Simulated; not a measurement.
# Ni2C2O6, a composed functional: a self-consistent calculation at fixed positions

Program: an electronic-structure code (development build), plane waves with its own PAW datasets. The cell matches entry 1548823 of the Crystallography Open Database, at 0.995 times its volume per atom.

## Input

Lengths are in Å, energies in eV and positions fractional. Keys for the starting density, mixing and convergence are left out.

```yaml
crystal:
  lattice:
    - [2.30201536, 1.32906607, 4.90350187]
    - [-2.30201536, 1.32906607, 4.90350187]
    - [0.0, -2.65814213, 4.90350187]
  atoms:
    - { symbol: Ni, position: [0.0, 0.0, 0.0] }
    - { symbol: Ni, position: [0.5, 0.5, 0.5] }
    - { symbol: C, position: [0.25, 0.25, 0.25] }
    - { symbol: C, position: [0.75, 0.75, 0.75] }
    - { symbol: O, position: [0.9701, 0.25, 0.5299] }
    - { symbol: O, position: [0.5299, 0.9701, 0.25] }
    - { symbol: O, position: [0.25, 0.5299, 0.9701] }
    - { symbol: O, position: [0.0299, 0.75, 0.4701] }
    - { symbol: O, position: [0.4701, 0.0299, 0.75] }
    - { symbol: O, position: [0.75, 0.4701, 0.0299] }
kpoints:
  mp_grid: { grid: [5, 5, 5], shift: [0.5, 0.5, 0.5] }
magnetization:
  spin_polarized: false
scf:
  occupations: { method: fermi_dirac }
  lower_state_search: "off"
hamiltonian:
  pseudopotentials: { kind: paw }
  xc: { exchange: { rpw86: 0.4, b88: 0.6 }, correlation: pbe }
basis:
  ecutwfc: 420
```

## Result

- Free energy: -15634.1222 eV per cell, -1563.4122 eV per atom (its zero depends on the PAW datasets)
- Energy extrapolated to zero smearing: -15633.9757 eV per cell
- Valence electrons: 80
- k-points at the start of the run: 19
- Spin: not polarised

Electrons near each atom are the smooth valence density's integral over a sphere (radii in Å: Ni 1.38, C 1.06, O 0.95). The spheres may overlap, only waves up to 11 Å⁻¹ are summed, and the values aren't ionic charges.

| Atom | Electrons |
|---|---|
| Ni 1 | 17.60 |
| Ni 2 | 17.60 |
| C 3 | 5.92 |
| C 4 | 5.92 |
| O 5 | 5.96 |
| O 6 | 5.96 |
| O 7 | 5.96 |
| O 8 | 5.96 |
| O 9 | 5.96 |
| O 10 | 5.96 |

Long-wave Fourier components of the smooth valence density, as its integral over the cell times exp(-iG·r), in electrons:

| h k l | d, Å | Re | Im |
|---|---|---|---|
| 0 1 1 | 3.505 | 18.1 | 0.00 |
| 1 0 1 | 3.505 | 18.1 | 0.00 |
| 1 1 0 | 3.505 | 18.1 | 0.00 |
| 1 1 2 | 2.703 | 34.3 | 0.00 |
| 1 2 1 | 2.703 | 34.3 | 0.00 |
| 2 1 1 | 2.703 | 34.3 | 0.00 |
| 2 2 2 | 2.452 | -1.69 | 0.00 |
| 0 1 -1 | 2.302 | 16.8 | 0.00 |
| 1 0 -1 | 2.302 | 16.8 | 0.00 |
| 1 -1 0 | 2.302 | 16.8 | 0.00 |
| 0 1 2 | 2.084 | -14.9 | 0.00 |
| 1 0 2 | 2.084 | 14.9 | 0.00 |
| 0 2 1 | 2.084 | 14.9 | 0.00 |
| 1 2 0 | 2.084 | -14.9 | 0.00 |

This state isn't known to be the ground state.
